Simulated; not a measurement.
# Cl6Br2SbI3, PBE: a self-consistent calculation at fixed positions

Program: an electronic-structure code (development build), plane waves with its own PAW datasets. The cell is strained, with displaced atoms. It was generated, and needn't be a real material.

## Input

Lengths are in Å, energies in eV and positions fractional. Keys for the starting density, mixing and convergence are left out.

```yaml
crystal:
  lattice:
    - [7.29804, -0.000994, -0.001482]
    - [1.138194, 7.298898, -0.001803]
    - [0.966479, 0.130072, 7.868276]
  atoms:
    - { symbol: Cl, position: [0.711017, 0.695989, 0.457924] }
    - { symbol: Cl, position: [0.3068, 0.274601, 0.538502] }
    - { symbol: Cl, position: [0.841371, 0.181911, 0.486876] }
    - { symbol: Cl, position: [0.169564, 0.773524, 0.489111] }
    - { symbol: Br, position: [0.471573, 0.27431, 0.906182] }
    - { symbol: Br, position: [0.51822, 0.742937, 0.090945] }
    - { symbol: Sb, position: [0.001694, 0.521256, 0.513216] }
    - { symbol: I, position: [0.655552, 0.237101, 0.169047] }
    - { symbol: I, position: [0.343205, 0.793495, 0.80664] }
    - { symbol: I, position: [0.967247, 0.009176, 0.018476] }
    - { symbol: Cl, position: [0.093014, 0.482353, 0.178042] }
    - { symbol: Cl, position: [0.87543, 0.534089, 0.821202] }
kpoints:
  mp_grid: { grid: [3, 3, 3], shift: [0.5, 0.0, 0.5] }
magnetization:
  spin_polarized: false
scf:
  occupations: { method: fermi_dirac }
  lower_state_search: "off"
hamiltonian:
  pseudopotentials: { kind: paw }
  xc: pbe
basis:
  ecutwfc: 420
```

## Result

- Free energy: -41069.6873 eV per cell, -3422.4739 eV per atom (its zero depends on the PAW datasets)
- Energy extrapolated to zero smearing: -41069.6175 eV per cell
- Valence electrons: 122
- k-points at the start of the run: 14
- Spin: not polarised

Electrons near each atom are the smooth valence density's integral over a sphere (radii in Å: Cl 1.28, Br 1.40, Sb 1.40, I 1.40). The spheres may overlap, only waves up to 11 Å⁻¹ are summed, and the values aren't ionic charges.

| Atom | Electrons |
|---|---|
| Cl 1 | 6.18 |
| Cl 2 | 6.08 |
| Cl 3 | 6.06 |
| Cl 4 | 6.17 |
| Br 5 | 5.93 |
| Br 6 | 5.89 |
| Sb 7 | 12.87 |
| I 8 | 14.88 |
| I 9 | 14.86 |
| I 10 | 14.94 |
| Cl 11 | 6.08 |
| Cl 12 | 6.11 |

Long-wave Fourier components of the smooth valence density, as its integral over the cell times exp(-iG·r), in electrons:

| h k l | d, Å | Re | Im |
|---|---|---|---|
| 0 0 1 | 7.869 | 5.79 | -0.66 |
| 0 1 0 | 7.298 | -5.53 | 1.17 |
| 1 0 0 | 7.161 | 11.8 | 3.46 |
| 1 0 1 | 5.637 | 6.14 | 2.25 |
| 1 1 0 | 5.547 | 13.0 | 2.33 |
| 0 1 1 | 5.395 | 3.33 | -4.40 |
| 0 1 -1 | 5.308 | 39.5 | -3.89 |
| 1 0 -1 | 5.010 | -29.7 | 6.79 |
| 1 1 1 | 4.773 | 41.6 | -3.85 |
| 1 -1 0 | 4.764 | -23.8 | -1.39 |
| 1 1 -1 | 4.327 | 11.2 | 3.39 |
| 1 -1 1 | 4.204 | 12.2 | 0.79 |
| 1 -1 -1 | 3.958 | 6.39 | 5.04 |
| 0 0 2 | 3.934 | 21.3 | -5.31 |

This state isn't known to be the ground state.
